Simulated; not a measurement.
# Ag2Tb2, PBE: a self-consistent calculation at fixed positions

Program: an electronic-structure code (development build), plane waves with its own PAW datasets. The cell matches entry 1509553 of the Crystallography Open Database, at 0.977 times its volume per atom.

## Input

Lengths are in Å, energies in eV and positions fractional. Keys for the starting density, mixing and convergence are left out.

```yaml
crystal:
  lattice:
    - [3.59198359, 0.0, 0.0]
    - [0.0, 3.59198359, 0.0]
    - [0.0, 0.0, 7.18396717]
  atoms:
    - { symbol: Ag, position: [0.0, 0.0, 0.0], spin: 0.0 }
    - { symbol: Ag, position: [0.0, 0.0, 0.5], spin: 0.0 }
    - { symbol: Tb, position: [0.5, 0.5, 0.25], spin: 6.0 }
    - { symbol: Tb, position: [0.5, 0.5, 0.75], spin: -6.0 }
kpoints:
  mp_grid: { grid: [5, 5, 3], shift: [0.0, 0.0, 0.0] }
magnetization:
  spin_polarized: true
scf:
  occupations: { method: tetrahedron }
hamiltonian:
  pseudopotentials: { kind: paw }
  xc: pbe
basis:
  ecutwfc: 420
```

## Result

- Free energy: -35069.6900 eV per cell, -8767.4225 eV per atom (its zero depends on the PAW datasets)
- Valence electrons: 76
- k-points at the start of the run: 38 (the crystal's symmetry wasn't imposed)
- Spin: collinear
- Total spin moment of the cell: about 0.0 μB

Electrons near each atom are the smooth valence density's integral over a sphere (radii in Å: Ag 1.40, Tb 1.40). The spheres may overlap, only waves up to 11 Å⁻¹ are summed, and the values aren't ionic charges. The spin moments are the program's own, from other spheres that don't overlap.

| Atom | Electrons | Spin moment, μB |
|---|---|---|
| Ag 1 | 18.17 | 0.00 |
| Ag 2 | 18.17 | 0.00 |
| Tb 3 | 16.75 | 5.82 |
| Tb 4 | 16.75 | -5.82 |

Long-wave Fourier components of the smooth valence density, as its integral over the cell times exp(-iG·r), in electrons:

| h k l | d, Å | Re | Im |
|---|---|---|---|
| 0 1 0 | 3.592 | 2.29 | 0.00 |
| 1 0 0 | 3.592 | 2.29 | 0.00 |
| 0 0 2 | 3.592 | 2.31 | 0.00 |
| 1 1 0 | 2.540 | 41.9 | 0.00 |
| 1 -1 0 | 2.540 | 41.9 | 0.00 |
| 0 1 2 | 2.540 | 41.9 | 0.00 |
| 0 1 -2 | 2.540 | 41.9 | 0.00 |
| 1 0 2 | 2.540 | 41.9 | 0.00 |
| 1 0 -2 | 2.540 | 41.9 | 0.00 |
| 1 1 2 | 2.074 | 1.16 | 0.00 |
| 1 1 -2 | 2.074 | 1.12 | 0.00 |
| 1 -1 2 | 2.074 | 1.15 | 0.00 |
| 1 -1 -2 | 2.074 | 1.15 | 0.00 |
| 0 2 0 | 1.796 | 27.2 | 0.00 |

This state isn't known to be the ground state. An open f shell has many self-consistent states, and a run often ends in a higher one.
